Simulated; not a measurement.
# MgZnAg2, PBE0: a self-consistent calculation at fixed positions

Program: an electronic-structure code (development build), plane waves with its own PAW datasets. The cell is strained, with displaced atoms. It was generated, and needn't be a real material.

## Input

Lengths are in Å, energies in eV and positions fractional. Keys for the starting density, mixing and convergence are left out.

```yaml
crystal:
  lattice:
    - [0.013567, 3.234876, 3.182318]
    - [3.270452, -0.017009, 3.212894]
    - [3.237761, 3.232761, 0.015682]
  atoms:
    - { symbol: Mg, position: [0.021332, 0.924606, 0.059464] }
    - { symbol: Zn, position: [0.549942, 0.5153, 0.451699] }
    - { symbol: Ag, position: [0.241736, 0.28723, 0.218558] }
    - { symbol: Ag, position: [0.767569, 0.718198, 0.702118] }
kpoints:
  mp_grid: { grid: [3, 3, 3], shift: [0, 0, 0] }
magnetization:
  spin_polarized: false
scf:
  occupations: { method: fermi_dirac, width: 0.0157 }
hamiltonian:
  pseudopotentials: { kind: paw }
  xc: pbe0
basis:
  ecutwfc: 420
```

## Result

The hybrid ran on the mesh above. Its free energy and density were then corrected to a 5×5×5 mesh, by adding the change that a PBE run showed between the two meshes.

- Free energy: -20429.5064 eV per cell, -5107.3766 eV per atom (its zero depends on the PAW datasets)
- Valence electrons: 60
- k-points at the start of the run: 14
- Spin: not polarised

Electrons near each atom are the smooth valence density's integral over a sphere (radii in Å: Mg 1.40, Zn 1.40, Ag 1.40). The spheres may overlap, only waves up to 11 Å⁻¹ are summed, and the values aren't ionic charges.

| Atom | Electrons |
|---|---|
| Mg 1 | 9.22 |
| Zn 2 | 11.24 |
| Ag 3 | 18.20 |
| Ag 4 | 18.21 |

Long-wave Fourier components of the smooth valence density, as its integral over the cell times exp(-iG·r), in electrons:

| h k l | d, Å | Re | Im |
|---|---|---|---|
| 0 1 0 | 3.756 | -8.72 | 4.59 |
| 1 1 1 | 3.730 | 3.71 | 1.83 |
| 1 0 0 | 3.709 | 1.11 | 1.80 |
| 0 0 1 | 3.706 | -3.20 | -6.03 |
| 0 1 1 | 3.247 | -9.12 | -3.38 |
| 1 0 1 | 3.242 | -10.8 | -9.55 |
| 1 1 0 | 3.189 | -11.3 | 0.18 |
| 1 -1 0 | 2.301 | 31.0 | -5.30 |
| 1 2 1 | 2.292 | 30.4 | 4.55 |
| 1 1 2 | 2.288 | 29.8 | 7.27 |
| 0 1 -1 | 2.279 | 29.2 | -3.25 |
| 2 1 1 | 2.269 | 31.6 | -0.55 |
| 1 0 -1 | 2.259 | 30.2 | -7.90 |
| 0 2 1 | 1.966 | 5.96 | 4.01 |

This state isn't known to be the ground state.
